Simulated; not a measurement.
# Pb2, PBEsol: a self-consistent calculation at fixed positions

Program: an electronic-structure code (development build), plane waves with its own PAW datasets. The cell is a known structure type with other elements put in, at an estimated volume. It was generated, and needn't be a real material.

## Input

Lengths are in Å, energies in eV and positions fractional. Keys for the starting density, mixing and convergence are left out.

```yaml
crystal:
  lattice:
    - [1.797418, 3.113217, 0.0]
    - [-1.797418, 3.113217, 0.0]
    - [0.0, 0.0, 5.630573]
  atoms:
    - { symbol: Pb, position: [0.33333, 0.33334, 0.25] }
    - { symbol: Pb, position: [0.66666, 0.66667, 0.75] }
kpoints:
  mp_grid: { grid: [6, 6, 3], shift: [0.0, 0.0, 0.0] }
magnetization:
  spin_polarized: false
scf:
  occupations: { method: gaussian, width: 0.0195 }
  lower_state_search: "off"
hamiltonian:
  pseudopotentials: { kind: paw }
  xc: pbesol
basis:
  ecutwfc: 420
```

## Result

- Free energy: -23509.8217 eV per cell, -11754.9109 eV per atom (its zero depends on the PAW datasets)
- Energy extrapolated to zero smearing: -23509.8206 eV per cell
- Valence electrons: 28
- k-points at the start of the run: 14
- Spin: not polarised

Electrons near each atom are the smooth valence density's integral over a sphere (radii in Å: Pb 1.40). The spheres may overlap, only waves up to 11 Å⁻¹ are summed, and the values aren't ionic charges.

| Atom | Electrons |
|---|---|
| Pb 1 | 11.94 |
| Pb 2 | 11.94 |

Long-wave Fourier components of the smooth valence density, as its integral over the cell times exp(-iG·r), in electrons:

| h k l | d, Å | Re | Im |
|---|---|---|---|
| 0 1 0 | 3.113 | -7.74 | 0.00 |
| 1 0 0 | 3.113 | -7.74 | 0.00 |
| 1 1 0 | 3.113 | -7.74 | 0.00 |
| 0 0 2 | 2.815 | -13.8 | 0.00 |
| 0 1 1 | 2.724 | -11.6 | 0.00 |
| 0 1 -1 | 2.724 | 11.6 | 0.00 |
| 1 0 1 | 2.724 | -11.6 | 0.00 |
| 1 0 -1 | 2.724 | 11.6 | 0.00 |
| 1 1 1 | 2.724 | 11.6 | 0.00 |
| 1 1 -1 | 2.724 | -11.6 | 0.00 |
| 0 1 2 | 2.088 | 4.59 | 0.00 |
| 0 1 -2 | 2.088 | 4.59 | 0.00 |
| 1 0 2 | 2.088 | 4.59 | 0.00 |
| 1 0 -2 | 2.088 | 4.59 | 0.00 |

This state isn't known to be the ground state.
